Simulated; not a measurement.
# Rh2Au4, revPBE: a self-consistent calculation at fixed positions

Program: an electronic-structure code (development build), plane waves with its own PAW datasets. The cell is a known structure type with other elements put in, at an estimated volume. It was generated, and needn't be a real material.

## Input

Lengths are in Å, energies in eV and positions fractional. Keys for the starting density, mixing and convergence are left out.

```yaml
crystal:
  lattice:
    - [3.41822688, 0.0, 0.0]
    - [-3.41822789, 5.92054379, 0.0]
    - [0.0, 0.0, 4.73333078]
  atoms:
    - { symbol: Rh, position: [0.0, 0.0, 0.0], spin: 1, spin_axis: [-0.62391, -0.7766, -0.08733] }
    - { symbol: Rh, position: [0.0, 0.5, 0.0], spin: 1, spin_axis: [0.51193, 0.79845, -0.31685] }
    - { symbol: Au, position: [0.3333, 0.33335, 0.25] }
    - { symbol: Au, position: [0.3333, 0.83335, 0.25] }
    - { symbol: Au, position: [0.6667, 0.16665, 0.75] }
    - { symbol: Au, position: [0.6667, 0.66665, 0.75] }
kpoints:
  mp_grid: { grid: [6, 3, 4], shift: [0.0, 0.5, 0.5] }
magnetization:
  noncollinear: true
  spin_orbit: false
scf:
  occupations: { method: fermi_dirac, width: 0.0273 }
hamiltonian:
  pseudopotentials: { kind: paw }
  xc: revpbe
basis:
  ecutwfc: 420
```

## Result

- Free energy: -65442.0800 eV per cell, -10907.0133 eV per atom (its zero depends on the PAW datasets)
- Energy extrapolated to zero smearing: -65442.0724 eV per cell
- Valence electrons: 110
- k-points at the start of the run: 36
- Spin: spinor wavefunctions, with every site's spin moment under 0.01 μB

Electrons near each atom are the smooth valence density's integral over a sphere (radii in Å: Rh 1.40, Au 1.40). The spheres may overlap, only waves up to 11 Å⁻¹ are summed, and the values aren't ionic charges.

| Atom | Electrons |
|---|---|
| Rh 1 | 17.58 |
| Rh 2 | 17.58 |
| Au 3 | 18.38 |
| Au 4 | 18.38 |
| Au 5 | 18.38 |
| Au 6 | 18.38 |

Long-wave Fourier components of the smooth valence density, as its integral over the cell times exp(-iG·r), in electrons:

| h k l | d, Å | Re | Im |
|---|---|---|---|
| 0 0 1 | 4.733 | 27.9 | 0.00 |
| 0 2 0 | 2.960 | -1.84 | 0.00 |
| 1 -2 0 | 2.960 | -1.85 | 0.00 |
| 1 0 0 | 2.960 | -1.82 | 0.00 |
| 0 2 1 | 2.510 | 51.7 | 0.00 |
| 0 2 -1 | 2.510 | -15.8 | 0.00 |
| 1 -2 1 | 2.510 | 51.7 | 0.00 |
| 1 -2 -1 | 2.510 | -15.7 | 0.00 |
| 1 0 1 | 2.510 | -15.8 | 0.00 |
| 1 0 -1 | 2.510 | 51.7 | 0.00 |
| 0 0 2 | 2.367 | -19.3 | 0.00 |
| 0 2 2 | 1.849 | 24.1 | 0.00 |
| 0 2 -2 | 1.849 | 23.9 | 0.00 |
| 1 -2 2 | 1.849 | 24.1 | 0.00 |

This state isn't known to be the ground state.
